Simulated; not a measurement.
# V2Te2, a composed functional: a self-consistent calculation at fixed positions

Program: an electronic-structure code (development build), plane waves with its own PAW datasets. The cell is strained, with displaced atoms. It was generated, and needn't be a real material.

## Input

Lengths are in Å, energies in eV and positions fractional. Keys for the starting density, mixing and convergence are left out.

```yaml
crystal:
  lattice:
    - [1.955695, 3.419311, -0.016576]
    - [-1.933141, 3.40629, 0.009134]
    - [-0.039954, -0.006677, 6.037537]
  atoms:
    - { symbol: V, position: [0.980174, 0.944018, 0.023679] }
    - { symbol: V, position: [0.110376, 0.992912, 0.498197] }
    - { symbol: Te, position: [0.380301, 0.281982, 0.217447] }
    - { symbol: Te, position: [0.709638, 0.63978, 0.738378] }
kpoints:
  mp_grid: { grid: [3, 3, 2], shift: [0, 0, 0] }
magnetization:
  spin_polarized: false
scf:
  occupations: { method: fermi_dirac }
hamiltonian:
  pseudopotentials: { kind: paw }
  xc:
    exchange: pbe
    correlation: pbe
    exx: { coeff: 0.353, omega: 0.275 }
basis:
  ecutwfc: 420
```

## Result

The hybrid ran on the mesh above. Its free energy and density were then corrected to a 5×5×3 mesh, by adding the change that a PBE run showed between the two meshes.

- Free energy: -19792.5536 eV per cell, -4948.1384 eV per atom (its zero depends on the PAW datasets)
- Valence electrons: 58
- k-points at the start of the run: 10
- Spin: not polarised

Electrons near each atom are the smooth valence density's integral over a sphere (radii in Å: V 1.40, Te 1.40). The spheres may overlap, only waves up to 11 Å⁻¹ are summed, and the values aren't ionic charges.

| Atom | Electrons |
|---|---|
| V 1 | 12.41 |
| V 2 | 12.20 |
| Te 3 | 14.52 |
| Te 4 | 14.41 |

Long-wave Fourier components of the smooth valence density, as the integral over the cell of the density times exp(-iG·r), in electrons:

| h k l | d, Å | Re | Im |
|---|---|---|---|
| 0 0 1 | 6.037 | 1.66 | -1.61 |
| 1 1 0 | 3.413 | 3.67 | -0.87 |
| 1 0 0 | 3.388 | 5.75 | -1.68 |
| 0 1 0 | 3.369 | 8.81 | 1.35 |
| 0 0 2 | 3.019 | -1.78 | -7.54 |
| 1 1 -1 | 2.974 | -15.8 | 12.9 |
| 1 0 -1 | 2.971 | 15.6 | 1.47 |
| 1 1 1 | 2.968 | 16.0 | 9.27 |
| 0 1 1 | 2.955 | -16.1 | -5.30 |
| 1 0 1 | 2.939 | -14.3 | 7.35 |
| 0 1 -1 | 2.929 | 14.9 | 5.47 |
| 1 0 -2 | 2.268 | 18.0 | -6.28 |
| 1 1 -2 | 2.263 | 15.3 | -1.28 |
| 0 1 2 | 2.260 | 16.8 | 2.96 |

This state isn't known to be the ground state.
